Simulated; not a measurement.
# Rb2Sb2Ag2, PBE: a self-consistent calculation at fixed positions

Program: an electronic-structure code (development build), plane waves with its own PAW datasets. The cell is a known structure type with other elements put in, at an estimated volume. It was generated, and needn't be a real material.

## Input

Lengths are in Å, energies in eV and positions fractional. Keys for the starting density, mixing and convergence are left out.

```yaml
crystal:
  lattice:
    - [4.674465, 0.0, 0.0]
    - [-2.337233, 4.048207, 0.0]
    - [0.0, 0.0, 10.361401]
  atoms:
    - { symbol: Rb, position: [0.0, 0.0, 0.0] }
    - { symbol: Rb, position: [0.0, 0.0, 0.5] }
    - { symbol: Sb, position: [0.3333, 0.6667, 0.75] }
    - { symbol: Sb, position: [0.6666, 0.3333, 0.25] }
    - { symbol: Ag, position: [0.3333, 0.6667, 0.25] }
    - { symbol: Ag, position: [0.6666, 0.3333, 0.75] }
kpoints:
  mp_grid: { grid: [5, 5, 2], shift: [0.0, 0.0, 0.5] }
magnetization:
  spin_polarized: false
scf:
  occupations: { method: gaussian, width: 0.0111 }
  lower_state_search: "off"
hamiltonian:
  pseudopotentials: { kind: paw }
  xc: pbe
basis:
  ecutwfc: 420
```

## Result

- Free energy: -34685.9122 eV per cell, -5780.9854 eV per atom (its zero depends on the PAW datasets)
- Energy extrapolated to zero smearing: -34685.9115 eV per cell
- Valence electrons: 86
- k-points at the start of the run: 9
- Spin: not polarised

Electrons near each atom are the smooth valence density's integral over a sphere (radii in Å: Rb 1.40, Sb 1.40, Ag 1.40). The spheres may overlap, only waves up to 11 Å⁻¹ are summed, and the values aren't ionic charges.

| Atom | Electrons |
|---|---|
| Rb 1 | 7.48 |
| Rb 2 | 7.48 |
| Sb 3 | 13.15 |
| Sb 4 | 13.15 |
| Ag 5 | 18.12 |
| Ag 6 | 18.12 |

Long-wave Fourier components of the smooth valence density, as its integral over the cell times exp(-iG·r), in electrons:

| h k l | d, Å | Re | Im |
|---|---|---|---|
| 0 0 2 | 5.181 | -44.2 | 0.00 |
| 0 1 0 | 4.048 | -14.6 | 0.00 |
| 1 -1 0 | 4.048 | -14.6 | -0.01 |
| 1 0 0 | 4.048 | -14.6 | -0.01 |
| 0 1 1 | 3.771 | 6.91 | 0.00 |
| 0 1 -1 | 3.771 | -6.91 | 0.00 |
| 1 -1 1 | 3.771 | 6.90 | 0.00 |
| 1 -1 -1 | 3.771 | -6.90 | 0.00 |
| 1 0 1 | 3.771 | -6.90 | 0.00 |
| 1 0 -1 | 3.771 | 6.90 | 0.00 |
| 0 1 2 | 3.190 | 31.4 | 0.00 |
| 0 1 -2 | 3.190 | 31.4 | 0.00 |
| 1 -1 2 | 3.190 | 31.4 | 0.01 |
| 1 -1 -2 | 3.190 | 31.4 | 0.01 |

This state isn't known to be the ground state.
